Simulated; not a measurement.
# GaSe4Na3, r2SCAN: a self-consistent calculation at fixed positions

Program: an electronic-structure code (development build), plane waves with its own PAW datasets. The cell is a known structure type with other elements put in, then strained and with its atoms displaced. It was generated, and needn't be a real material.

## Input

Lengths are in Å, energies in eV and positions fractional. Keys for the starting density, mixing and convergence are left out.

```yaml
crystal:
  lattice:
    - [-3.842089, 3.762233, 4.014024]
    - [3.572315, -3.633149, 3.615166]
    - [3.864527, 3.655587, -3.88494]
  atoms:
    - { symbol: Ga, position: [0.004067, 0.976089, 0.003021] }
    - { symbol: Se, position: [0.359229, 0.3763, 0.40644] }
    - { symbol: Se, position: [0.655111, 0.992708, 0.02291] }
    - { symbol: Se, position: [0.012005, 0.011783, 0.626056] }
    - { symbol: Se, position: [0.984096, 0.641765, 0.990847] }
    - { symbol: Na, position: [0.951978, 0.465096, 0.457064] }
    - { symbol: Na, position: [0.51106, 0.019932, 0.508114] }
    - { symbol: Na, position: [0.529282, 0.50013, 0.020805] }
kpoints:
  mp_grid: { grid: [4, 4, 4], shift: [0.0, 0.5, 0.0] }
magnetization:
  spin_polarized: false
scf:
  occupations: { method: fermi_dirac }
  lower_state_search: "off"
hamiltonian:
  pseudopotentials: { kind: paw }
  xc: r2scan
basis:
  ecutwfc: 500
```

## Result

- Free energy: -30173.8409 eV per cell, -3771.7301 eV per atom (its zero depends on the PAW datasets)
- Energy extrapolated to zero smearing: -30173.7078 eV per cell
- Valence electrons: 104
- k-points at the start of the run: 32
- Spin: not polarised

Electrons near each atom are the smooth valence density's integral over a sphere (radii in Å: Ga 1.40, Se 1.40, Na 1.40). The spheres may overlap, only waves up to 11 Å⁻¹ are summed, and the values aren't ionic charges.

| Atom | Electrons |
|---|---|
| Ga 1 | 12.52 |
| Se 2 | 14.92 |
| Se 3 | 14.97 |
| Se 4 | 14.86 |
| Se 5 | 15.28 |
| Na 6 | 8.24 |
| Na 7 | 8.19 |
| Na 8 | 8.18 |

Long-wave Fourier components of the smooth valence density, as its integral over the cell times exp(-iG·r), in electrons:

| h k l | d, Å | Re | Im |
|---|---|---|---|
| 1 0 -1 | 5.515 | 10.9 | 5.86 |
| 1 0 0 | 5.405 | 14.4 | 5.14 |
| 0 0 1 | 5.266 | 9.96 | -1.92 |
| 1 -1 0 | 5.225 | 16.0 | -2.75 |
| 0 1 -1 | 5.221 | 12.1 | 8.49 |
| 0 1 0 | 5.133 | 12.4 | -0.34 |
| 1 1 -1 | 3.805 | -1.71 | 1.54 |
| 1 -1 -1 | 3.711 | -3.67 | -5.99 |
| 1 -1 1 | 3.707 | 1.33 | -0.07 |
| 2 0 -1 | 3.192 | -2.07 | -30.2 |
| 2 -1 -1 | 3.126 | -4.52 | -23.0 |
| 1 1 -2 | 3.124 | -2.15 | 34.6 |
| 1 0 -2 | 3.106 | -5.20 | 19.1 |
| 2 -1 0 | 3.105 | -1.58 | -32.3 |

This state isn't known to be the ground state.
